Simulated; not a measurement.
# Y2Mn2O6, PBE: a self-consistent calculation at fixed positions

Program: an electronic-structure code (development build), plane waves with its own PAW datasets. The cell is strained, with displaced atoms. It was generated, and needn't be a real material.

## Input

Lengths are in Å, energies in eV and positions fractional. Keys for the starting density, mixing and convergence are left out.

```yaml
crystal:
  lattice:
    - [1.825258, 3.163685, 0.014622]
    - [-3.596764, -0.03104, 0.007104]
    - [-0.022219, 0.065633, 11.343845]
  atoms:
    - { symbol: "Y", position: [0.998292, 0.97883, 0.996666] }
    - { symbol: "Y", position: [0.019854, 0.98241, 0.505227] }
    - { symbol: Mn, position: [0.636242, 0.320145, 0.24821] }
    - { symbol: Mn, position: [0.393392, 0.701848, 0.746495] }
    - { symbol: O, position: [0.003102, 0.916185, 0.257135] }
    - { symbol: O, position: [0.996182, 0.03518, 0.755909] }
    - { symbol: O, position: [0.706068, 0.313531, 0.096538] }
    - { symbol: O, position: [0.364175, 0.663298, 0.593505] }
    - { symbol: O, position: [0.676769, 0.379803, 0.422789] }
    - { symbol: O, position: [0.365611, 0.647338, 0.911721] }
kpoints:
  mp_grid: { grid: [6, 6, 2], shift: [0.5, 0.5, 0.0] }
magnetization:
  spin_polarized: false
scf:
  occupations: { method: fermi_dirac }
  lower_state_search: "off"
hamiltonian:
  pseudopotentials: { kind: paw }
  xc: pbe
basis:
  ecutwfc: 420
```

## Result

- Free energy: -18906.5082 eV per cell, -1890.6508 eV per atom (its zero depends on the PAW datasets)
- Energy extrapolated to zero smearing: -18906.2463 eV per cell
- Valence electrons: 88
- k-points at the start of the run: 36
- Spin: not polarised

Electrons near each atom are the smooth valence density's integral over a sphere (radii in Å: Y 1.40, Mn 1.40, O 0.95). The spheres may overlap, only waves up to 11 Å⁻¹ are summed, and the values aren't ionic charges.

| Atom | Electrons |
|---|---|
| Y 1 | 8.94 |
| Y 2 | 9.04 |
| Mn 3 | 15.34 |
| Mn 4 | 15.44 |
| O 5 | 5.60 |
| O 6 | 5.59 |
| O 7 | 5.78 |
| O 8 | 5.81 |
| O 9 | 5.75 |
| O 10 | 5.76 |

Long-wave Fourier components of the smooth valence density, as its integral over the cell times exp(-iG·r), in electrons:

| h k l | d, Å | Re | Im |
|---|---|---|---|
| 0 0 1 | 11.343 | -0.48 | 0.81 |
| 0 0 2 | 5.672 | -10.7 | -0.89 |
| 0 0 3 | 3.781 | -0.87 | 1.12 |
| 1 0 0 | 3.148 | -4.52 | 2.48 |
| 1 -1 0 | 3.146 | 3.94 | -1.40 |
| 0 1 0 | 3.100 | 1.27 | 3.37 |
| 1 0 1 | 3.042 | 23.1 | -1.81 |
| 1 -1 1 | 3.033 | -32.2 | 4.85 |
| 1 -1 -1 | 3.030 | 29.7 | -0.51 |
| 1 0 -1 | 3.024 | -21.4 | 3.56 |
| 0 1 1 | 2.997 | -22.7 | 0.81 |
| 0 1 -1 | 2.983 | 24.9 | -3.08 |
| 0 0 4 | 2.836 | 27.7 | 1.30 |
| 1 0 2 | 2.766 | 11.8 | -0.31 |

This state isn't known to be the ground state.
